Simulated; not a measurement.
# NaBiCs2Cl6, r2SCAN: a self-consistent calculation at fixed positions

Program: an electronic-structure code (development build), plane waves with its own PAW datasets. The cell is a slab in vacuum. It was generated, and needn't be a real material.

## Input

Lengths are in Å, energies in eV and positions fractional. Keys for the starting density, mixing and convergence are left out.

```yaml
crystal:
  lattice:
    - [7.598972, 0.0, 0.0]
    - [3.492112, -6.39368, 0.0]
    - [0.0, 0.0, 21.56712214]
  atoms:
    - { symbol: Na, position: [0.25375, 0.304539, 0.60588159] }
    - { symbol: Bi, position: [0.60784, 0.63713, 0.46732513] }
    - { symbol: Cs, position: [0.285198, 0.31186, 0.39787028] }
    - { symbol: Cs, position: [0.932473, 0.977749, 0.53913919] }
    - { symbol: Cl, position: [0.425376, 0.4714, 0.53742718] }
    - { symbol: Cl, position: [0.303542, 0.789423, 0.40027863] }
    - { symbol: Cl, position: [0.802501, 0.791867, 0.39411842] }
    - { symbol: Cl, position: [0.924274, 0.467062, 0.54142047] }
    - { symbol: Cl, position: [0.777578, 0.309957, 0.4001829] }
    - { symbol: Cl, position: [0.436301, 0.965939, 0.53824379] }
kpoints:
  mp_grid: { grid: [3, 3, 1], shift: [0.5, 0.0, 0.0] }
magnetization:
  spin_polarized: false
scf:
  occupations: { method: fermi_dirac }
  lower_state_search: "off"
hamiltonian:
  pseudopotentials: { kind: paw }
  xc: r2scan
efield:
  axis: 3
  dipole_correction: true
basis:
  ecutwfc: 500
```

## Result

- Free energy: -31789.1888 eV per cell, -3178.9189 eV per atom (its zero depends on the PAW datasets)
- Energy extrapolated to zero smearing: -31789.1888 eV per cell
- Valence electrons: 84
- k-points at the start of the run: 5
- Spin: not polarised

Electrons near each atom are the smooth valence density's integral over a sphere (radii in Å: Na 1.40, Bi 1.40, Cs 1.40, Cl 1.28). The spheres may overlap, only waves up to 11 Å⁻¹ are summed, and the values aren't ionic charges.

| Atom | Electrons |
|---|---|
| Na 1 | 8.27 |
| Bi 2 | 12.69 |
| Cs 3 | 6.67 |
| Cs 4 | 6.67 |
| Cl 5 | 6.25 |
| Cl 6 | 6.25 |
| Cl 7 | 6.18 |
| Cl 8 | 6.27 |
| Cl 9 | 6.23 |
| Cl 10 | 6.27 |

Long-wave Fourier components of the smooth valence density, as the integral over the cell of the density times exp(-iG·r), in electrons:

| h k l | d, Å | Re | Im |
|---|---|---|---|
| 0 0 1 | 21.567 | -73.9 | -8.18 |
| 0 0 2 | 10.784 | 48.1 | 11.0 |
| 0 0 3 | 7.189 | -17.7 | -6.73 |
| 1 0 0 | 6.669 | -10.0 | -0.11 |
| 0 1 0 | 6.394 | -12.0 | 1.85 |
| 1 1 0 | 6.394 | -6.56 | -9.09 |
| 1 0 1 | 6.371 | 15.9 | 1.00 |
| 1 0 -1 | 6.371 | 3.45 | -3.53 |
| 0 1 1 | 6.130 | 17.5 | -2.10 |
| 0 1 -1 | 6.130 | 4.12 | -3.97 |
| 1 1 1 | 6.130 | 1.24 | 5.24 |
| 1 1 -1 | 6.130 | 8.38 | 13.8 |
| 1 0 2 | 5.672 | -18.8 | 0.49 |
| 1 0 -2 | 5.672 | 1.47 | 8.86 |

This state isn't known to be the ground state.
